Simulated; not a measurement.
# YKTe2, r2SCAN: a self-consistent calculation at fixed positions

Program: an electronic-structure code (development build), plane waves with its own PAW datasets. The cell is a known structure type with other elements put in, at an estimated volume. It was generated, and needn't be a real material.

## Input

Lengths are in Å, energies in eV and positions fractional. Keys for the starting density, mixing and convergence are left out.

```yaml
crystal:
  lattice:
    - [4.536305, 0.0, 0.0]
    - [-2.268152, 3.928556, 0.0]
    - [0.0, -2.619034, 8.024769]
  atoms:
    - { symbol: "Y", position: [0.0, 0.0, 0.0] }
    - { symbol: K, position: [0.5, 0.0, 0.5] }
    - { symbol: Te, position: [0.26121, 0.52242, 0.78363] }
    - { symbol: Te, position: [0.73879, 0.47758, 0.21637] }
kpoints:
  mp_grid: { grid: [5, 5, 3], shift: [0.0, 0.5, 0.0] }
magnetization:
  spin_polarized: false
scf:
  occupations: { method: gaussian, width: 0.0163 }
  lower_state_search: "off"
hamiltonian:
  pseudopotentials: { kind: paw }
  xc: r2scan
basis:
  ecutwfc: 500
```

## Result

- Free energy: -19398.5463 eV per cell, -4849.6366 eV per atom (its zero depends on the PAW datasets)
- Energy extrapolated to zero smearing: -19398.5463 eV per cell
- Valence electrons: 52
- k-points at the start of the run: 24
- Spin: not polarised

Electrons near each atom are the smooth valence density's integral over a sphere (radii in Å: Y 1.40, K 1.40, Te 1.40). The spheres may overlap, only waves up to 11 Å⁻¹ are summed, and the values aren't ionic charges.

| Atom | Electrons |
|---|---|
| Y 1 | 8.67 |
| K 2 | 7.85 |
| Te 3 | 14.24 |
| Te 4 | 14.24 |

Long-wave Fourier components of the smooth valence density, as its integral over the cell times exp(-iG·r), in electrons:

| h k l | d, Å | Re | Im |
|---|---|---|---|
| 0 0 1 | 8.025 | 7.70 | 0.00 |
| 0 0 2 | 4.012 | -8.37 | 0.00 |
| 1 -1 0 | 3.877 | -1.14 | 0.00 |
| 0 1 -1 | 3.877 | -1.14 | 0.00 |
| 1 0 0 | 3.877 | -1.14 | 0.00 |
| 0 1 0 | 3.735 | -9.82 | 0.00 |
| 1 -1 1 | 3.735 | -9.82 | 0.00 |
| 1 0 -1 | 3.735 | -9.82 | 0.00 |
| 1 -1 -1 | 3.290 | 30.7 | 0.00 |
| 0 1 -2 | 3.290 | 30.7 | 0.00 |
| 1 0 1 | 3.290 | 30.7 | 0.00 |
| 0 1 1 | 3.044 | -6.46 | 0.00 |
| 1 -1 2 | 3.044 | -6.46 | 0.00 |
| 1 0 -2 | 3.044 | -6.46 | 0.00 |

This state isn't known to be the ground state.
